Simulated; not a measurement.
# Al2S8P2, a composed functional: a self-consistent calculation at fixed positions

Program: an electronic-structure code (development build), plane waves with its own PAW datasets. The cell is strained, with displaced atoms. It was generated, and needn't be a real material.

## Input

Lengths are in Å, energies in eV and positions fractional. Keys for the starting density, mixing and convergence are left out.

```yaml
crystal:
  lattice:
    - [5.605843, -0.036031, -0.015419]
    - [-0.036416, 5.719251, 0.02943]
    - [-0.024873, 0.046973, 8.968375]
  atoms:
    - { symbol: Al, position: [0.496439, 0.989959, 0.497562] }
    - { symbol: S, position: [0.20289, 0.267537, 0.126116] }
    - { symbol: S, position: [0.805987, 0.732943, 0.129617] }
    - { symbol: S, position: [0.203266, 0.725813, 0.892945] }
    - { symbol: S, position: [0.806229, 0.272874, 0.872318] }
    - { symbol: Al, position: [0.005412, 0.990435, 0.999868] }
    - { symbol: S, position: [0.726569, 0.816859, 0.634214] }
    - { symbol: S, position: [0.276242, 0.215519, 0.631292] }
    - { symbol: S, position: [0.723622, 0.214816, 0.364144] }
    - { symbol: S, position: [0.250844, 0.802186, 0.391028] }
    - { symbol: P, position: [0.006396, 0.498648, 0.993269] }
    - { symbol: P, position: [0.002468, 0.000807, 0.490108] }
kpoints:
  mp_grid: { grid: [3, 3, 2], shift: [0.0, 0.0, 0.5] }
magnetization:
  spin_polarized: false
scf:
  occupations: { method: fermi_dirac, width: 0.1121 }
  lower_state_search: "off"
hamiltonian:
  pseudopotentials: { kind: paw }
  xc: { exchange: { pbe: 0.36, rpbe: 0.64 }, correlation: lyp }
basis:
  ecutwfc: 420
```

## Result

- Free energy: -9845.1109 eV per cell, -820.4259 eV per atom (its zero depends on the PAW datasets)
- Energy extrapolated to zero smearing: -9845.1095 eV per cell
- Valence electrons: 64
- k-points at the start of the run: 9
- Spin: not polarised

Electrons near each atom are the smooth valence density's integral over a sphere (radii in Å: Al 1.40, S 1.32, P 1.39). The spheres may overlap, only waves up to 11 Å⁻¹ are summed, and the values aren't ionic charges.

| Atom | Electrons |
|---|---|
| Al 1 | 3.51 |
| S 2 | 5.50 |
| S 3 | 5.48 |
| S 4 | 5.74 |
| S 5 | 5.54 |
| Al 6 | 2.81 |
| S 7 | 5.45 |
| S 8 | 5.33 |
| S 9 | 5.34 |
| S 10 | 5.67 |
| P 11 | 5.69 |
| P 12 | 4.84 |

Long-wave Fourier components of the smooth valence density, as the integral over the cell of the density times exp(-iG·r), in electrons:

| h k l | d, Å | Re | Im |
|---|---|---|---|
| 0 0 1 | 8.968 | 0.51 | -0.13 |
| 0 1 0 | 5.719 | 6.67 | -0.35 |
| 1 0 0 | 5.605 | 10.9 | -0.49 |
| 0 1 1 | 4.845 | -11.5 | 0.05 |
| 0 1 -1 | 4.799 | -11.5 | 0.29 |
| 1 0 -1 | 4.765 | 8.18 | 0.60 |
| 1 0 1 | 4.742 | 8.40 | -0.64 |
| 0 0 2 | 4.484 | 8.83 | 0.26 |
| 1 -1 0 | 4.029 | -1.36 | -0.29 |
| 1 1 0 | 3.978 | -1.14 | 1.03 |
| 1 -1 -1 | 3.691 | -1.30 | 0.54 |
| 1 -1 1 | 3.660 | -3.95 | 0.31 |
| 1 1 1 | 3.641 | -2.71 | -0.80 |
| 1 1 -1 | 3.632 | -2.98 | 0.68 |

This state isn't known to be the ground state.
